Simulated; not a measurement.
# HgPd, PBE with spin-orbit coupling: a self-consistent calculation at fixed positions

Program: an electronic-structure code (development build), plane waves with its own PAW datasets. The cell is strained, with displaced atoms. It was generated, and needn't be a real material.

## Input

Lengths are in Å, energies in eV and positions fractional. Keys for the starting density, mixing and convergence are left out.

```yaml
crystal:
  lattice:
    - [3.158977, -0.028055, -0.069878]
    - [-0.028055, 3.076173, -0.021277]
    - [-0.085488, -0.02603, 3.87587]
  atoms:
    - { symbol: Hg, position: [0.956695, 0.969377, 0.996046] }
    - { symbol: Pd, position: [0.556635, 0.413657, 0.442313], spin: 1, spin_axis: [-0.02205, -0.00671, 0.99973] }
kpoints:
  mp_grid: { grid: [6, 6, 5], shift: [0.0, 0.5, 0.5] }
magnetization:
  noncollinear: true
  spin_orbit: true
scf:
  occupations: { method: fermi_dirac }
hamiltonian:
  pseudopotentials: { kind: paw_fr }
  xc: pbe
basis:
  ecutwfc: 420
```

## Result

- Free energy: -20829.1063 eV per cell, -10414.5532 eV per atom (its zero depends on the PAW datasets)
- Energy extrapolated to zero smearing: -20829.0937 eV per cell
- Valence electrons: 38
- k-points at the start of the run: 180
- Spin: spinor wavefunctions, with every site's spin moment under 0.01 μB

Electrons near each atom are the smooth valence density's integral over a sphere (radii in Å: Hg 1.40, Pd 1.40). The spheres may overlap, only waves up to 11 Å⁻¹ are summed, and the values aren't ionic charges.

| Atom | Electrons |
|---|---|
| Hg 1 | 18.65 |
| Pd 2 | 17.20 |

Long-wave Fourier components of the smooth valence density, as its integral over the cell times exp(-iG·r), in electrons:

| h k l | d, Å | Re | Im |
|---|---|---|---|
| 0 0 1 | 3.873 | 1.99 | -4.52 |
| 1 0 0 | 3.156 | 1.16 | 7.73 |
| 0 1 0 | 3.076 | 2.33 | -3.71 |
| 1 0 -1 | 2.502 | 17.5 | -3.93 |
| 0 1 -1 | 2.425 | 19.3 | 3.38 |
| 1 0 1 | 2.395 | 18.9 | 2.97 |
| 0 1 1 | 2.392 | 15.5 | 9.51 |
| 1 -1 0 | 2.223 | 14.4 | -6.01 |
| 1 1 0 | 2.183 | 16.1 | 5.50 |
| 1 -1 -1 | 1.946 | 5.23 | 7.20 |
| 0 0 2 | 1.936 | 12.6 | 5.05 |
| 1 1 -1 | 1.935 | -0.32 | 4.37 |
| 1 -1 1 | 1.911 | 1.19 | 4.29 |
| 1 1 1 | 1.869 | 0.41 | -0.23 |

This state isn't known to be the ground state.
